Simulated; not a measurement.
# Sr2F2Cl2, BLYP: a self-consistent calculation at fixed positions

Program: an electronic-structure code (development build), plane waves with its own PAW datasets. The cell is strained, with displaced atoms. It was generated, and needn't be a real material.

## Input

Lengths are in Å, energies in eV and positions fractional. Keys for the starting density, mixing and convergence are left out.

```yaml
crystal:
  lattice:
    - [4.195598, -0.002944, -0.001411]
    - [-0.002944, 4.188309, 0.001406]
    - [-0.00238, 0.002371, 7.061744]
  atoms:
    - { symbol: Sr, position: [0.250849, 0.248331, 0.193089] }
    - { symbol: Sr, position: [0.724676, 0.753723, 0.800455] }
    - { symbol: F, position: [0.753898, 0.231723, 0.992963] }
    - { symbol: F, position: [0.248609, 0.733498, 0.00019] }
    - { symbol: Cl, position: [0.268787, 0.267808, 0.6633] }
    - { symbol: Cl, position: [0.764765, 0.739575, 0.351984] }
kpoints:
  mp_grid: { grid: [4, 4, 3], shift: [0.0, 0.0, 0.5] }
magnetization:
  spin_polarized: false
scf:
  occupations: { method: fermi_dirac, width: 0.013 }
  lower_state_search: "off"
hamiltonian:
  pseudopotentials: { kind: paw }
  xc: blyp
basis:
  ecutwfc: 420
```

## Result

- Free energy: -10918.4549 eV per cell, -1819.7425 eV per atom (its zero depends on the PAW datasets)
- Energy extrapolated to zero smearing: -10918.4549 eV per cell
- Valence electrons: 48
- k-points at the start of the run: 26
- Spin: not polarised

Electrons near each atom are the smooth valence density's integral over a sphere (radii in Å: Sr 1.40, F 0.96, Cl 1.28). The spheres may overlap, only waves up to 11 Å⁻¹ are summed, and the values aren't ionic charges.

| Atom | Electrons |
|---|---|
| Sr 1 | 7.99 |
| Sr 2 | 8.01 |
| F 3 | 6.73 |
| F 4 | 6.73 |
| Cl 5 | 6.26 |
| Cl 6 | 6.25 |

Long-wave Fourier components of the smooth valence density, as its integral over the cell times exp(-iG·r), in electrons:

| h k l | d, Å | Re | Im |
|---|---|---|---|
| 0 0 1 | 7.062 | 12.1 | 0.76 |
| 1 0 0 | 4.196 | -0.96 | -0.06 |
| 0 1 0 | 4.188 | -0.61 | 0.03 |
| 1 0 -1 | 3.608 | 3.39 | 1.01 |
| 1 0 1 | 3.606 | -3.50 | -2.21 |
| 0 1 1 | 3.603 | -2.38 | -0.66 |
| 0 1 -1 | 3.601 | 3.51 | -0.46 |
| 0 0 2 | 3.531 | 0.11 | 0.47 |
| 1 -1 0 | 2.966 | 5.12 | 1.47 |
| 1 1 0 | 2.962 | -5.06 | 1.38 |
| 1 -1 -1 | 2.736 | -9.97 | 1.78 |
| 1 -1 1 | 2.734 | -12.3 | 1.73 |
| 1 1 -1 | 2.732 | 11.2 | 0.37 |
| 1 1 1 | 2.732 | 11.1 | 0.57 |

This state isn't known to be the ground state.
